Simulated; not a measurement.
# Mn6Zn2N2, PBE: a self-consistent calculation at fixed positions

Program: an electronic-structure code (development build), plane waves with its own PAW datasets. The cell is strained, with displaced atoms. It was generated, and needn't be a real material.

## Input

Lengths are in Å, energies in eV and positions fractional. Keys for the starting density, mixing and convergence are left out.

```yaml
crystal:
  lattice:
    - [8.270347, -0.138224, -0.061873]
    - [-0.069112, 3.934804, -0.097655]
    - [-0.030937, -0.097655, 4.009283]
  atoms:
    - { symbol: Mn, position: [0.980413, 0.495713, 0.536922] }
    - { symbol: Mn, position: [0.505515, 0.481823, 0.488709] }
    - { symbol: Mn, position: [0.26427, 0.041316, 0.456928] }
    - { symbol: Mn, position: [0.752725, 0.02186, 0.589277] }
    - { symbol: Mn, position: [0.268443, 0.506582, 0.975203] }
    - { symbol: Mn, position: [0.719867, 0.485132, 0.004589] }
    - { symbol: Zn, position: [0.981722, 0.928685, 0.964978] }
    - { symbol: Zn, position: [0.508766, 0.026641, 0.0929] }
    - { symbol: "N", position: [0.264333, 0.485788, 0.547665] }
    - { symbol: "N", position: [0.725718, 0.48961, 0.463416] }
kpoints:
  mp_grid: { grid: [2, 5, 5], shift: [0.0, 0.0, 0.0] }
magnetization:
  spin_polarized: false
scf:
  occupations: { method: fermi_dirac }
  lower_state_search: "off"
hamiltonian:
  pseudopotentials: { kind: paw }
  xc: pbe
basis:
  ecutwfc: 420
```

## Result

- Free energy: -30795.7147 eV per cell, -3079.5715 eV per atom (its zero depends on the PAW datasets)
- Energy extrapolated to zero smearing: -30795.4075 eV per cell
- Valence electrons: 124
- k-points at the start of the run: 26
- Spin: not polarised

Electrons near each atom are the smooth valence density's integral over a sphere (radii in Å: Mn 1.40, Zn 1.40, N 1.02). The spheres may overlap, only waves up to 11 Å⁻¹ are summed, and the values aren't ionic charges.

| Atom | Electrons |
|---|---|
| Mn 1 | 14.34 |
| Mn 2 | 15.13 |
| Mn 3 | 14.93 |
| Mn 4 | 14.78 |
| Mn 5 | 14.95 |
| Mn 6 | 14.93 |
| Zn 7 | 11.29 |
| Zn 8 | 11.47 |
| N 9 | 5.16 |
| N 10 | 5.10 |

Long-wave Fourier components of the smooth valence density, as its integral over the cell times exp(-iG·r), in electrons:

| h k l | d, Å | Re | Im |
|---|---|---|---|
| 1 0 0 | 8.266 | -6.64 | 4.02 |
| 2 0 0 | 4.133 | -11.8 | 3.72 |
| 0 0 1 | 4.005 | -11.6 | 3.72 |
| 0 1 0 | 3.929 | -13.9 | -5.14 |
| 1 0 -1 | 3.628 | 5.27 | -9.94 |
| 1 -1 0 | 3.598 | 3.04 | -6.87 |
| 1 0 1 | 3.581 | -5.54 | 11.8 |
| 1 1 0 | 3.502 | 2.53 | 7.07 |
| 2 0 -1 | 2.900 | 2.10 | 1.71 |
| 2 -1 0 | 2.899 | 2.08 | -2.74 |
| 0 1 -1 | 2.877 | 3.60 | 10.7 |
| 2 0 1 | 2.853 | -2.14 | -9.18 |
| 2 1 0 | 2.800 | 0.20 | 8.47 |
| 3 0 0 | 2.755 | 12.0 | 9.55 |

This state isn't known to be the ground state.
